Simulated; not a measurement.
# Lu4Ir4Ge4, a composed functional: a self-consistent calculation at fixed positions

Program: an electronic-structure code (development build), plane waves with its own PAW datasets. The cell is a known structure type with other elements put in, at an estimated volume. It was generated, and needn't be a real material.

## Input

Lengths are in Å, energies in eV and positions fractional. Keys for the starting density, mixing and convergence are left out.

```yaml
crystal:
  lattice:
    - [6.73731719, 0.0, 0.0]
    - [0.0, 4.06245153, 0.0]
    - [0.0, 0.0, 7.73547301]
  atoms:
    - { symbol: Lu, position: [0.9746, 0.25, 0.6787] }
    - { symbol: Lu, position: [0.5254, 0.75, 0.1787] }
    - { symbol: Lu, position: [0.4746, 0.25, 0.8213] }
    - { symbol: Lu, position: [0.0254, 0.75, 0.3213] }
    - { symbol: Ir, position: [0.355, 0.25, 0.4382] }
    - { symbol: Ir, position: [0.145, 0.75, 0.9382] }
    - { symbol: Ir, position: [0.855, 0.25, 0.0618] }
    - { symbol: Ir, position: [0.645, 0.75, 0.5618] }
    - { symbol: Ge, position: [0.7389, 0.25, 0.3753] }
    - { symbol: Ge, position: [0.7611, 0.75, 0.8753] }
    - { symbol: Ge, position: [0.2389, 0.25, 0.1247] }
    - { symbol: Ge, position: [0.2611, 0.75, 0.6247] }
kpoints:
  mp_grid: { grid: [3, 5, 3], shift: [0.0, 0.0, 0.5] }
magnetization:
  spin_polarized: false
scf:
  occupations: { method: fermi_dirac }
  lower_state_search: "off"
hamiltonian:
  pseudopotentials: { kind: paw }
  xc:
    exchange: { pbe: { weight: 1.0, kappa: 0.986, mu: 0.1917 } }
    correlation: pbe
basis:
  ecutwfc: 420
```

## Result

- Free energy: -123519.5498 eV per cell, -10293.2958 eV per atom (its zero depends on the PAW datasets)
- Energy extrapolated to zero smearing: -123519.4669 eV per cell
- Valence electrons: 224
- k-points at the start of the run: 12
- Spin: not polarised

Electrons near each atom are the smooth valence density's integral over a sphere (radii in Å: Lu 1.40, Ir 1.40, Ge 1.40). The spheres may overlap, only waves up to 11 Å⁻¹ are summed, and the values aren't ionic charges.

| Atom | Electrons |
|---|---|
| Lu 1 | 22.96 |
| Lu 2 | 22.96 |
| Lu 3 | 22.96 |
| Lu 4 | 22.96 |
| Ir 5 | 16.07 |
| Ir 6 | 16.07 |
| Ir 7 | 16.07 |
| Ir 8 | 16.07 |
| Ge 9 | 13.37 |
| Ge 10 | 13.37 |
| Ge 11 | 13.37 |
| Ge 12 | 13.37 |

Long-wave Fourier components of the smooth valence density, as its integral over the cell times exp(-iG·r), in electrons:

| h k l | d, Å | Re | Im |
|---|---|---|---|
| 1 0 1 | 5.080 | -2.59 | 0.00 |
| 1 0 -1 | 5.080 | -2.59 | 0.00 |
| 0 0 2 | 3.868 | -13.8 | 0.00 |
| 0 1 1 | 3.597 | 20.5 | 0.00 |
| 0 1 -1 | 3.597 | -20.5 | 0.00 |
| 2 0 0 | 3.369 | 17.6 | 0.00 |
| 1 0 2 | 3.354 | -7.38 | 0.00 |
| 1 0 -2 | 3.354 | 7.38 | 0.00 |
| 1 1 1 | 3.173 | -2.34 | 0.00 |
| 1 1 -1 | 3.173 | -2.34 | 0.00 |
| 1 -1 1 | 3.173 | 2.34 | 0.00 |
| 1 -1 -1 | 3.173 | 2.34 | 0.00 |
| 2 0 1 | 3.088 | -8.56 | 0.00 |
| 2 0 -1 | 3.088 | 8.56 | 0.00 |

This state isn't known to be the ground state.
